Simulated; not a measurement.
# Er2Nb2Cl8, a composed functional: a self-consistent calculation at fixed positions

Program: an electronic-structure code (development build), plane waves with its own PAW datasets. The cell is a known structure type with other elements put in, at an estimated volume. It was generated, and needn't be a real material.

## Input

Lengths are in Å, energies in eV and positions fractional. Keys for the starting density, mixing and convergence are left out.

```yaml
crystal:
  lattice:
    - [-0.513148, 0.0, 6.430772]
    - [6.741208, 0.0, 0.0]
    - [3.11403, 6.965406, 3.215386]
  atoms:
    - { symbol: Er, position: [0.87901, 0.12901, 0.24198] }
    - { symbol: Er, position: [0.12099, 0.87099, 0.75802] }
    - { symbol: Nb, position: [0.35628, 0.60628, 0.28744] }
    - { symbol: Nb, position: [0.64372, 0.39372, 0.71256] }
    - { symbol: Cl, position: [0.49157, 0.28591, 0.43614] }
    - { symbol: Cl, position: [0.07229, 0.77795, 0.43614] }
    - { symbol: Cl, position: [0.50843, 0.71409, 0.56386] }
    - { symbol: Cl, position: [0.92771, 0.22205, 0.56386] }
    - { symbol: Cl, position: [0.78732, 0.44772, 0.9203] }
    - { symbol: Cl, position: [0.29238, 0.13198, 0.9203] }
    - { symbol: Cl, position: [0.21268, 0.55228, 0.0797] }
    - { symbol: Cl, position: [0.70762, 0.86802, 0.0797] }
kpoints:
  mp_grid: { grid: [3, 3, 3], shift: [0.0, 0.0, 0.0] }
magnetization:
  spin_polarized: false
scf:
  occupations: { method: fermi_dirac, width: 0.1257 }
  lower_state_search: standard
hamiltonian:
  pseudopotentials: { kind: paw }
  xc: { exchange: r2scan, correlation: pbesol }
basis:
  ecutwfc: 500
```

## Result

- Free energy: -42068.4454 eV per cell, -3505.7038 eV per atom (its zero depends on the PAW datasets)
- Energy extrapolated to zero smearing: -42067.7397 eV per cell
- Valence electrons: 126
- k-points at the start of the run: 10
- Spin: not polarised

Electrons near each atom are the smooth valence density's integral over a sphere (radii in Å: Er 1.40, Nb 1.40, Cl 1.28). The spheres may overlap, only waves up to 11 Å⁻¹ are summed, and the values aren't ionic charges.

| Atom | Electrons |
|---|---|
| Er 1 | 19.87 |
| Er 2 | 19.87 |
| Nb 3 | 11.41 |
| Nb 4 | 11.41 |
| Cl 5 | 6.32 |
| Cl 6 | 6.32 |
| Cl 7 | 6.32 |
| Cl 8 | 6.32 |
| Cl 9 | 6.36 |
| Cl 10 | 6.36 |
| Cl 11 | 6.36 |
| Cl 12 | 6.36 |

Long-wave Fourier components of the smooth valence density, as its integral over the cell times exp(-iG·r), in electrons:

| h k l | d, Å | Re | Im |
|---|---|---|---|
| 0 0 1 | 6.965 | -4.27 | 0.00 |
| 0 1 0 | 6.053 | 5.78 | 0.00 |
| 0 1 1 | 6.053 | -5.78 | 0.00 |
| 1 0 0 | 5.839 | 13.0 | 0.00 |
| 1 0 1 | 5.839 | 13.0 | 0.00 |
| 1 -1 1 | 3.976 | 51.2 | 0.00 |
| 1 -1 -1 | 3.976 | -51.2 | 0.00 |
| 0 1 2 | 3.820 | -11.5 | 0.00 |
| 0 1 -1 | 3.820 | 11.5 | 0.00 |
| 1 0 2 | 3.765 | -3.98 | 0.00 |
| 1 0 -1 | 3.765 | -3.98 | 0.00 |
| 1 1 0 | 3.763 | 48.6 | 0.00 |
| 1 1 2 | 3.763 | -48.6 | 0.00 |
| 0 0 2 | 3.483 | -24.8 | 0.00 |

This state isn't known to be the ground state.
